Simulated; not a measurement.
# Cs2AgAuBr6, a composed functional: a self-consistent calculation at fixed positions

Program: an electronic-structure code (development build), plane waves with its own PAW datasets. The cell is a known structure type with other elements put in, at an estimated volume. It was generated, and needn't be a real material.

## Input

Lengths are in Å, energies in eV and positions fractional. Keys for the starting density, mixing and convergence are left out.

```yaml
crystal:
  lattice:
    - [0.0, 5.405205, 5.405205]
    - [5.405205, 0.0, 5.405205]
    - [5.405205, 5.405205, 0.0]
  atoms:
    - { symbol: Cs, position: [0.25, 0.25, 0.25] }
    - { symbol: Cs, position: [0.75, 0.75, 0.75] }
    - { symbol: Ag, position: [0.5, 0.5, 0.5] }
    - { symbol: Au, position: [0.0, 0.0, 0.0] }
    - { symbol: Br, position: [0.76, 0.24, 0.24] }
    - { symbol: Br, position: [0.24, 0.76, 0.24] }
    - { symbol: Br, position: [0.24, 0.76, 0.76] }
    - { symbol: Br, position: [0.76, 0.24, 0.76] }
    - { symbol: Br, position: [0.24, 0.24, 0.76] }
    - { symbol: Br, position: [0.76, 0.76, 0.24] }
kpoints:
  mp_grid: { grid: [2, 2, 2], shift: [0, 0, 0] }
magnetization:
  spin_polarized: false
scf:
  occupations: { method: fermi_dirac }
hamiltonian:
  pseudopotentials: { kind: paw }
  xc: { preset: r2scan0, exx: 0.264 }
basis:
  ecutwfc: 500
```

## Result

The hybrid ran on the mesh above. Its free energy and density were then corrected to a 3×3×3 mesh, by adding the change that an r2SCAN run showed between the two meshes.

- Free energy: -48899.6526 eV per cell, -4889.9653 eV per atom (its zero depends on the PAW datasets)
- Valence electrons: 98
- k-points at the start of the run: 3
- Spin: not polarised

Electrons near each atom are the smooth valence density's integral over a sphere (radii in Å: Cs 1.40, Ag 1.40, Au 1.40, Br 1.40). The spheres may overlap, only waves up to 11 Å⁻¹ are summed, and the values aren't ionic charges.

| Atom | Electrons |
|---|---|
| Cs 1 | 6.68 |
| Cs 2 | 6.68 |
| Ag 3 | 17.88 |
| Au 4 | 17.82 |
| Br 5 | 6.10 |
| Br 6 | 6.10 |
| Br 7 | 6.10 |
| Br 8 | 6.10 |
| Br 9 | 6.10 |
| Br 10 | 6.10 |

Long-wave Fourier components of the smooth valence density, as its integral over the cell times exp(-iG·r), in electrons:

| h k l | d, Å | Re | Im |
|---|---|---|---|
| 0 0 1 | 6.241 | 1.84 | 0.00 |
| 0 1 0 | 6.241 | 1.84 | 0.00 |
| 1 0 0 | 6.241 | 1.84 | 0.00 |
| 1 1 1 | 6.241 | 1.84 | 0.00 |
| 0 1 1 | 5.405 | 31.0 | 0.00 |
| 1 0 1 | 5.405 | 31.0 | 0.00 |
| 1 1 0 | 5.405 | 31.0 | 0.00 |
| 0 1 -1 | 3.822 | 29.0 | 0.00 |
| 1 0 -1 | 3.822 | 29.0 | 0.00 |
| 1 1 2 | 3.822 | 29.0 | 0.00 |
| 1 -1 0 | 3.822 | 29.0 | 0.00 |
| 1 2 1 | 3.822 | 29.0 | 0.00 |
| 2 1 1 | 3.822 | 29.0 | 0.00 |
| 0 1 2 | 3.260 | -1.31 | 0.00 |

This state isn't known to be the ground state.
